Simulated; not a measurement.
# V2O4, PBE: a self-consistent calculation at fixed positions

Program: an electronic-structure code (development build), plane waves with its own PAW datasets. The cell is a known structure type with other elements put in, at an estimated volume. It was generated, and needn't be a real material.

## Input

Lengths are in Å, energies in eV and positions fractional. Keys for the starting density, mixing and convergence are left out.

```yaml
crystal:
  lattice:
    - [4.730044, 0.0, 0.0]
    - [0.0, 4.730044, 0.0]
    - [0.0, 0.0, 2.745539]
  atoms:
    - { symbol: V, position: [0.0, 0.0, 0.0] }
    - { symbol: V, position: [0.5, 0.5, 0.5] }
    - { symbol: O, position: [0.3018, 0.3018, 0.0] }
    - { symbol: O, position: [0.1982, 0.8018, 0.5] }
    - { symbol: O, position: [0.6982, 0.6982, 0.0] }
    - { symbol: O, position: [0.8018, 0.1982, 0.5] }
kpoints:
  mp_grid: { grid: [4, 4, 7], shift: [0.0, 0.0, 0.0] }
magnetization:
  spin_polarized: false
scf:
  occupations: { method: gaussian, width: 0.2586 }
  lower_state_search: "off"
hamiltonian:
  pseudopotentials: { kind: paw }
  xc: pbe
basis:
  ecutwfc: 420
```

## Result

- Free energy: -8098.5741 eV per cell, -1349.7623 eV per atom (its zero depends on the PAW datasets)
- Energy extrapolated to zero smearing: -8098.4944 eV per cell
- Valence electrons: 50
- k-points at the start of the run: 24
- Spin: not polarised

Electrons near each atom are the smooth valence density's integral over a sphere (radii in Å: V 1.40, O 0.95). The spheres may overlap, only waves up to 11 Å⁻¹ are summed, and the values aren't ionic charges.

| Atom | Electrons |
|---|---|
| V 1 | 13.28 |
| V 2 | 13.28 |
| O 3 | 5.71 |
| O 4 | 5.71 |
| O 5 | 5.71 |
| O 6 | 5.71 |

Long-wave Fourier components of the smooth valence density, as its integral over the cell times exp(-iG·r), in electrons:

| h k l | d, Å | Re | Im |
|---|---|---|---|
| 1 1 0 | 3.345 | 19.4 | 0.00 |
| 1 -1 0 | 3.345 | 19.4 | 0.00 |
| 0 1 1 | 2.374 | 8.81 | 0.00 |
| 0 1 -1 | 2.374 | 8.81 | 0.00 |
| 1 0 1 | 2.374 | 8.81 | 0.00 |
| 1 0 -1 | 2.374 | 8.81 | 0.00 |
| 0 2 0 | 2.365 | 1.86 | 0.00 |
| 2 0 0 | 2.365 | 1.86 | 0.00 |
| 1 1 1 | 2.122 | -11.6 | 0.00 |
| 1 1 -1 | 2.122 | -11.6 | 0.00 |
| 1 -1 1 | 2.122 | 11.6 | 0.00 |
| 1 -1 -1 | 2.122 | 11.6 | 0.00 |
| 1 2 0 | 2.115 | 7.59 | 0.00 |
| 1 -2 0 | 2.115 | -7.59 | 0.00 |

This state isn't known to be the ground state.
